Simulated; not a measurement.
# SnYb, HSE06: a self-consistent calculation at fixed positions

Program: an electronic-structure code (development build), plane waves with its own PAW datasets. The cell is a known structure type with other elements put in, at an estimated volume. It was generated, and needn't be a real material.

## Input

Lengths are in Å, energies in eV and positions fractional. Keys for the starting density, mixing and convergence are left out.

```yaml
crystal:
  lattice:
    - [3.83449856, 0.0, 0.0]
    - [0.0, 3.83449856, 0.0]
    - [0.0, 0.0, 3.83449856]
  atoms:
    - { symbol: Sn, position: [0.0, 0.0, 0.0] }
    - { symbol: Yb, position: [0.5, 0.5, 0.5], spin: 1.0 }
kpoints:
  mp_grid: { grid: [3, 3, 3], shift: [0, 0, 0] }
magnetization:
  spin_polarized: true
scf:
  occupations: { method: fermi_dirac }
hamiltonian:
  pseudopotentials: { kind: paw }
  xc: hse06
basis:
  ecutwfc: 420
```

## Result

The hybrid ran on the mesh above. Its free energy and density were then corrected to a 5×5×5 mesh, by adding the change that a PBE run showed between the two meshes.

- Free energy: -19823.5177 eV per cell, -9911.7588 eV per atom (its zero depends on the PAW datasets)
- Valence electrons: 38
- k-points at the start of the run: 4
- Spin: collinear, with every site's spin moment under 0.01 μB

Electrons near each atom are the smooth valence density's integral over a sphere (radii in Å: Sn 1.40, Yb 1.40). The spheres may overlap, only waves up to 11 Å⁻¹ are summed, and the values aren't ionic charges.

| Atom | Electrons |
|---|---|
| Sn 1 | 12.23 |
| Yb 2 | 22.08 |

Long-wave Fourier components of the smooth valence density, as the integral over the cell of the density times exp(-iG·r), in electrons:

| h k l | d, Å | Re | Im |
|---|---|---|---|
| 0 0 1 | 3.834 | -8.80 | 0.00 |
| 0 1 0 | 3.834 | -8.80 | 0.00 |
| 1 0 0 | 3.834 | -8.80 | 0.00 |
| 0 1 1 | 2.711 | 22.9 | 0.00 |
| 0 1 -1 | 2.711 | 22.9 | 0.00 |
| 1 0 1 | 2.711 | 22.9 | 0.00 |
| 1 0 -1 | 2.711 | 22.9 | 0.00 |
| 1 1 0 | 2.711 | 22.9 | 0.00 |
| 1 -1 0 | 2.711 | 22.9 | 0.00 |
| 1 1 1 | 2.214 | -7.47 | 0.00 |
| 1 1 -1 | 2.214 | -7.47 | 0.00 |
| 1 -1 1 | 2.214 | -7.47 | 0.00 |
| 1 -1 -1 | 2.214 | -7.47 | 0.00 |
| 0 0 2 | 1.917 | 16.4 | 0.00 |

This state isn't known to be the ground state.
